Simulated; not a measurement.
# Ho4In2Ge4, r2SCAN: a self-consistent calculation at fixed positions

Program: an electronic-structure code (development build), plane waves with its own PAW datasets. The cell is disordered. It was generated, and needn't be a real material.

## Input

Lengths are in Å, energies in eV and positions fractional. Keys for the starting density, mixing and convergence are left out.

```yaml
crystal:
  lattice:
    - [5.805846, -0.663885, 0.175068]
    - [0.192877, 7.094283, 0.829829]
    - [-0.32796, -0.796319, 5.777652]
  atoms:
    - { symbol: Ho, position: [0.949216, 0.117438, 0.230548] }
    - { symbol: Ho, position: [0.478003, 0.833176, 0.314286] }
    - { symbol: Ho, position: [0.988063, 0.873467, 0.710585] }
    - { symbol: Ho, position: [0.639653, 0.416431, 0.547462] }
    - { symbol: In, position: [0.7827, 0.524686, 0.062987] }
    - { symbol: In, position: [0.148935, 0.521042, 0.484711] }
    - { symbol: Ge, position: [0.52225, 0.735706, 0.830109] }
    - { symbol: Ge, position: [0.450906, 0.062213, 0.733532] }
    - { symbol: Ge, position: [0.030622, 0.277722, 0.787188] }
    - { symbol: Ge, position: [0.235597, 0.513909, 0.049384] }
kpoints:
  mp_grid: { grid: [3, 3, 3], shift: [0.0, 0.0, 0.0] }
magnetization:
  spin_polarized: false
scf:
  occupations: { method: fermi_dirac }
  lower_state_search: standard
hamiltonian:
  pseudopotentials: { kind: paw }
  xc: r2scan
basis:
  ecutwfc: 500
```

## Result

- Free energy: -73748.2742 eV per cell, -7374.8274 eV per atom (its zero depends on the PAW datasets)
- Energy extrapolated to zero smearing: -73747.5024 eV per cell
- Valence electrons: 166
- k-points at the start of the run: 14
- Spin: not polarised

Electrons near each atom are the smooth valence density's integral over a sphere (radii in Å: Ho 1.40, In 1.40, Ge 1.40). The spheres may overlap, only waves up to 11 Å⁻¹ are summed, and the values aren't ionic charges.

| Atom | Electrons |
|---|---|
| Ho 1 | 18.91 |
| Ho 2 | 18.98 |
| Ho 3 | 18.95 |
| Ho 4 | 19.00 |
| In 5 | 11.66 |
| In 6 | 11.77 |
| Ge 7 | 13.19 |
| Ge 8 | 12.92 |
| Ge 9 | 13.11 |
| Ge 10 | 13.10 |

Long-wave Fourier components of the smooth valence density, as its integral over the cell times exp(-iG·r), in electrons:

| h k l | d, Å | Re | Im |
|---|---|---|---|
| 0 1 0 | 7.119 | -6.90 | 7.44 |
| 0 0 1 | 5.840 | -8.19 | 14.7 |
| 1 0 0 | 5.826 | 3.60 | 3.68 |
| 1 -1 0 | 4.703 | -2.31 | 24.6 |
| 0 1 -1 | 4.567 | -2.73 | -1.04 |
| 0 1 1 | 4.465 | -3.58 | 5.77 |
| 1 1 0 | 4.336 | 10.6 | -25.6 |
| 1 0 -1 | 4.150 | 7.81 | -5.29 |
| 1 0 1 | 4.099 | 11.1 | -3.83 |
| 1 -1 1 | 3.672 | 31.6 | 26.2 |
| 1 -1 -1 | 3.654 | -20.7 | 9.04 |
| 0 2 0 | 3.559 | 15.1 | 13.5 |
| 1 1 -1 | 3.521 | -1.19 | 2.48 |
| 1 1 1 | 3.443 | -19.9 | -13.2 |

This state isn't known to be the ground state.
